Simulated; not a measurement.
# SeCs2Cl6, PBE: a self-consistent calculation at fixed positions

Program: an electronic-structure code (development build), plane waves with its own PAW datasets. The cell is a known structure type with other elements put in, then strained and with its atoms displaced. It was generated, and needn't be a real material.

## Input

Lengths are in Å, energies in eV and positions fractional. Keys for the starting density, mixing and convergence are left out.

```yaml
crystal:
  lattice:
    - [0.046218, 5.307624, 5.180011]
    - [5.129433, 0.076879, 5.14935]
    - [5.169368, 5.316898, 0.036944]
  atoms:
    - { symbol: Se, position: [0.99406, 0.017959, 0.00434] }
    - { symbol: Cs, position: [0.249265, 0.256871, 0.232118] }
    - { symbol: Cs, position: [0.745953, 0.773879, 0.736705] }
    - { symbol: Cl, position: [0.754385, 0.243472, 0.239165] }
    - { symbol: Cl, position: [0.246785, 0.76787, 0.245049] }
    - { symbol: Cl, position: [0.235865, 0.763721, 0.764049] }
    - { symbol: Cl, position: [0.732952, 0.251927, 0.766594] }
    - { symbol: Cl, position: [0.230786, 0.23006, 0.776235] }
    - { symbol: Cl, position: [0.768272, 0.754368, 0.240984] }
kpoints:
  mp_grid: { grid: [3, 3, 3], shift: [0.5, 0.5, 0.0] }
magnetization:
  spin_polarized: false
scf:
  occupations: { method: fermi_dirac, width: 0.0255 }
  lower_state_search: "off"
hamiltonian:
  pseudopotentials: { kind: paw }
  xc: pbe
basis:
  ecutwfc: 420
```

## Result

- Free energy: -23297.7947 eV per cell, -2588.6439 eV per atom (its zero depends on the PAW datasets)
- Energy extrapolated to zero smearing: -23297.7947 eV per cell
- Valence electrons: 76
- k-points at the start of the run: 14
- Spin: not polarised

Electrons near each atom are the smooth valence density's integral over a sphere (radii in Å: Se 1.40, Cs 1.40, Cl 1.28). The spheres may overlap, only waves up to 11 Å⁻¹ are summed, and the values aren't ionic charges.

| Atom | Electrons |
|---|---|
| Se 1 | 14.67 |
| Cs 2 | 6.69 |
| Cs 3 | 6.68 |
| Cl 4 | 6.17 |
| Cl 5 | 6.12 |
| Cl 6 | 6.15 |
| Cl 7 | 6.11 |
| Cl 8 | 6.19 |
| Cl 9 | 6.15 |

Long-wave Fourier components of the smooth valence density, as the integral over the cell of the density times exp(-iG·r), in electrons:

| h k l | d, Å | Re | Im |
|---|---|---|---|
| 1 1 1 | 6.043 | 14.9 | -1.28 |
| 0 0 1 | 5.987 | 17.2 | -0.48 |
| 1 0 0 | 5.972 | 15.4 | 0.53 |
| 0 1 0 | 5.926 | 16.8 | -1.50 |
| 1 0 1 | 5.273 | 12.7 | -1.88 |
| 1 1 0 | 5.146 | 12.9 | -0.51 |
| 0 1 1 | 5.126 | 12.7 | -2.69 |
| 2 1 1 | 3.707 | 11.5 | -0.52 |
| 1 1 2 | 3.706 | 11.3 | -0.32 |
| 0 1 -1 | 3.659 | 11.3 | -3.41 |
| 1 -1 0 | 3.645 | 11.1 | 0.71 |
| 1 2 1 | 3.634 | 11.0 | -4.21 |
| 1 0 -1 | 3.630 | 11.4 | 0.10 |
| 2 1 2 | 3.191 | 12.9 | -0.96 |

This state isn't known to be the ground state.
